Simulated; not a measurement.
# O4Cl4CsCd4As3, a composed functional: a self-consistent calculation at fixed positions

Program: an electronic-structure code (development build), plane waves with its own PAW datasets. The cell is a stack of two films. It was generated, and needn't be a real material.

## Input

Lengths are in Å, energies in eV and positions fractional. Keys for the starting density, mixing and convergence are left out.

```yaml
crystal:
  lattice:
    - [4.269852, 0.000705, 0.001141]
    - [0.000827, 5.011514, -0.000394]
    - [0.005167, -0.001522, 19.335313]
  atoms:
    - { symbol: O, position: [0.168024, 0.640148, 0.117508] }
    - { symbol: O, position: [0.290532, 0.64255, 0.329848] }
    - { symbol: O, position: [0.304605, 0.131239, 0.084998] }
    - { symbol: O, position: [0.40667, 0.157067, 0.298178] }
    - { symbol: Cl, position: [0.014849, 0.81382, 0.160818] }
    - { symbol: Cl, position: [0.119557, 0.818669, 0.367721] }
    - { symbol: Cl, position: [0.448724, 0.320829, 0.052345] }
    - { symbol: Cl, position: [0.584205, 0.322924, 0.259922] }
    - { symbol: Cs, position: [0.579185, 0.777015, 0.937353] }
    - { symbol: Cd, position: [0.570957, 0.292263, 0.750488] }
    - { symbol: Cd, position: [0.087328, 0.773202, 0.744636] }
    - { symbol: Cd, position: [0.587415, 0.283169, 0.565727] }
    - { symbol: Cd, position: [0.074528, 0.777693, 0.571055] }
    - { symbol: As, position: [0.079035, 0.275475, 0.824902] }
    - { symbol: As, position: [0.075217, 0.274348, 0.495256] }
    - { symbol: As, position: [0.610882, 0.781544, 0.660648] }
kpoints:
  mp_grid: { grid: [4, 4, 1], shift: [0.5, 0.0, 0.0] }
magnetization:
  spin_polarized: false
scf:
  occupations: { method: fermi_dirac }
  lower_state_search: "off"
hamiltonian:
  pseudopotentials: { kind: paw }
  xc: { exchange: { rpbe: 0.76, slater: 0.24 }, correlation: pbe }
basis:
  ecutwfc: 420
```

## Result

- Free energy: -59493.3445 eV per cell, -3718.3340 eV per atom (its zero depends on the PAW datasets)
- Energy extrapolated to zero smearing: -59493.0891 eV per cell
- Valence electrons: 186
- k-points at the start of the run: 8
- Spin: not polarised

Electrons near each atom are the smooth valence density's integral over a sphere (radii in Å: O 0.95, Cl 1.28, Cs 1.40, Cd 1.40, As 1.40). The spheres may overlap, only waves up to 11 Å⁻¹ are summed, and the values aren't ionic charges.

| Atom | Electrons |
|---|---|
| O 1 | 6.03 |
| O 2 | 6.04 |
| O 3 | 6.22 |
| O 4 | 6.06 |
| Cl 5 | 7.49 |
| Cl 6 | 7.55 |
| Cl 7 | 8.02 |
| Cl 8 | 7.62 |
| Cs 9 | 6.68 |
| Cd 10 | 18.77 |
| Cd 11 | 18.70 |
| Cd 12 | 18.80 |
| Cd 13 | 18.67 |
| As 14 | 14.01 |
| As 15 | 13.96 |
| As 16 | 14.05 |

Long-wave Fourier components of the smooth valence density, as its integral over the cell times exp(-iG·r), in electrons:

| h k l | d, Å | Re | Im |
|---|---|---|---|
| 0 0 1 | 19.335 | -34.5 | 46.7 |
| 0 0 2 | 9.668 | -17.4 | -30.2 |
| 0 0 3 | 6.445 | -9.70 | -6.67 |
| 0 1 0 | 5.011 | -3.66 | -6.69 |
| 0 1 -1 | 4.851 | 1.06 | 0.11 |
| 0 1 1 | 4.851 | -1.22 | -2.20 |
| 0 0 4 | 4.834 | 18.7 | -44.9 |
| 0 1 -2 | 4.449 | -16.5 | -6.67 |
| 0 1 2 | 4.449 | 17.4 | -12.1 |
| 1 0 0 | 4.270 | 2.41 | -21.5 |
| 1 0 1 | 4.170 | -22.0 | -0.83 |
| 1 0 -1 | 4.169 | 7.12 | -6.75 |
| 0 1 -3 | 3.957 | 9.27 | 32.0 |
| 0 1 3 | 3.956 | 2.70 | 35.6 |

This state isn't known to be the ground state.
